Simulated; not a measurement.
# B2BiO6, a composed functional: a self-consistent calculation at fixed positions

Program: an electronic-structure code (development build), plane waves with its own PAW datasets. The cell is a crystal's, with a point defect. It was generated, and needn't be a real material.

## Input

Lengths are in Å, energies in eV and positions fractional. Keys for the starting density, mixing and convergence are left out.

```yaml
crystal:
  lattice:
    - [3.683178, 2.489636, 0.013015]
    - [3.699679, -2.513153, -0.041867]
    - [1.843446, -0.074684, -5.989999]
  atoms:
    - { symbol: B, position: [0.719244, 0.291987, 0.495842] }
    - { symbol: B, position: [0.275125, 0.202042, 0.312025] }
    - { symbol: Bi, position: [0.005606, 0.998279, 0.998581] }
    - { symbol: O, position: [0.384743, 0.305144, 0.45084] }
    - { symbol: O, position: [0.69037, 0.587038, 0.544308] }
    - { symbol: O, position: [0.497622, 0.086873, 0.126997] }
    - { symbol: O, position: [0.903967, 0.501129, 0.868586] }
    - { symbol: O, position: [0.796563, 0.021973, 0.690414] }
    - { symbol: O, position: [0.960726, 0.195723, 0.340686] }
kpoints:
  mp_grid: { grid: [3, 3, 2], shift: [0, 0, 0] }
magnetization:
  spin_polarized: false
scf:
  occupations: { method: fermi_dirac, width: 0.0909 }
hamiltonian:
  pseudopotentials: { kind: paw }
  xc:
    exchange: pbe
    correlation: pbe
    exx: { coeff: 0.175, omega: 0.263 }
basis:
  ecutwfc: 420
```

## Result

The hybrid ran on the mesh above. Its free energy and density were then corrected to a 5×5×3 mesh, by adding the change that a PBE run showed between the two meshes.

- Free energy: -16107.8733 eV per cell, -1789.7637 eV per atom (its zero depends on the PAW datasets)
- Valence electrons: 57
- k-points at the start of the run: 10
- Spin: not polarised

Electrons near each atom are the smooth valence density's integral over a sphere (radii in Å: B 1.15, Bi 1.40, O 0.95). The spheres may overlap, only waves up to 11 Å⁻¹ are summed, and the values aren't ionic charges.

| Atom | Electrons |
|---|---|
| B 1 | 5.83 |
| B 2 | 5.35 |
| Bi 3 | 12.64 |
| O 4 | 5.96 |
| O 5 | 5.55 |
| O 6 | 5.84 |
| O 7 | 5.39 |
| O 8 | 5.60 |
| O 9 | 6.16 |

Long-wave Fourier components of the smooth valence density, as its integral over the cell times exp(-iG·r), in electrons:

| h k l | d, Å | Re | Im |
|---|---|---|---|
| 0 0 1 | 5.982 | 0.91 | -1.58 |
| 1 0 0 | 4.080 | 9.10 | 9.82 |
| 0 1 0 | 4.078 | 10.1 | -13.6 |
| 0 1 1 | 3.715 | 3.49 | 0.68 |
| 1 0 1 | 3.642 | 1.99 | 1.77 |
| 1 1 1 | 3.531 | 1.48 | 1.97 |
| 1 1 0 | 3.524 | 2.90 | -0.50 |
| 1 0 -1 | 3.152 | 17.8 | -6.95 |
| 0 1 -1 | 3.105 | 18.6 | 8.65 |
| 0 0 2 | 2.991 | 10.0 | 2.20 |
| 1 1 2 | 2.714 | 10.7 | -1.45 |
| 1 1 -1 | 2.704 | 2.97 | -0.45 |
| 0 1 2 | 2.666 | 4.10 | -7.16 |
| 1 0 2 | 2.612 | 3.73 | 8.05 |

This state isn't known to be the ground state.
